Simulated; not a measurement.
# IrZr2Sb3, r2SCAN: a self-consistent calculation at fixed positions

Program: an electronic-structure code (development build), plane waves with its own PAW datasets. The cell is a known structure type with other elements put in, at an estimated volume. It was generated, and needn't be a real material.

## Input

Lengths are in Å, energies in eV and positions fractional. Keys for the starting density, mixing and convergence are left out.

```yaml
crystal:
  lattice:
    - [3.982231, 0.0, 0.0]
    - [0.0, 3.982231, 0.0]
    - [0.0, 0.0, 8.789428]
  atoms:
    - { symbol: Ir, position: [0.0, 0.0, 0.0] }
    - { symbol: Zr, position: [0.0, 0.5, 0.7365] }
    - { symbol: Zr, position: [0.5, 0.0, 0.2635] }
    - { symbol: Sb, position: [0.5, 0.5, 0.0] }
    - { symbol: Sb, position: [0.0, 0.5, 0.3835] }
    - { symbol: Sb, position: [0.5, 0.0, 0.6165] }
kpoints:
  mp_grid: { grid: [5, 5, 2], shift: [0.5, 0.5, 0.5] }
magnetization:
  spin_polarized: false
scf:
  occupations: { method: fermi_dirac }
  lower_state_search: "off"
hamiltonian:
  pseudopotentials: { kind: paw }
  xc: r2scan
basis:
  ecutwfc: 500
```

## Result

- Free energy: -39839.4186 eV per cell, -6639.9031 eV per atom (its zero depends on the PAW datasets)
- Energy extrapolated to zero smearing: -39839.3585 eV per cell
- Valence electrons: 86
- k-points at the start of the run: 6
- Spin: not polarised

Electrons near each atom are the smooth valence density's integral over a sphere (radii in Å: Ir 1.40, Zr 1.40, Sb 1.40). The spheres may overlap, only waves up to 11 Å⁻¹ are summed, and the values aren't ionic charges.

| Atom | Electrons |
|---|---|
| Ir 1 | 15.91 |
| Zr 2 | 9.90 |
| Zr 3 | 9.90 |
| Sb 4 | 13.25 |
| Sb 5 | 13.21 |
| Sb 6 | 13.21 |

Long-wave Fourier components of the smooth valence density, as its integral over the cell times exp(-iG·r), in electrons:

| h k l | d, Å | Re | Im |
|---|---|---|---|
| 0 0 1 | 8.789 | 7.24 | 0.00 |
| 0 0 2 | 4.395 | 10.6 | 0.00 |
| 0 1 0 | 3.982 | 1.67 | 0.00 |
| 1 0 0 | 3.982 | 1.67 | 0.00 |
| 0 1 1 | 3.627 | 1.53 | -0.45 |
| 0 1 -1 | 3.627 | 1.53 | 0.45 |
| 1 0 1 | 3.627 | 1.53 | 0.45 |
| 1 0 -1 | 3.627 | 1.53 | -0.45 |
| 0 1 2 | 2.951 | 1.08 | -15.5 |
| 0 1 -2 | 2.951 | 1.08 | 15.5 |
| 1 0 2 | 2.951 | 1.08 | 15.5 |
| 1 0 -2 | 2.951 | 1.08 | -15.5 |
| 0 0 3 | 2.930 | 31.5 | 0.00 |
| 1 1 0 | 2.816 | -9.80 | 0.00 |

This state isn't known to be the ground state.
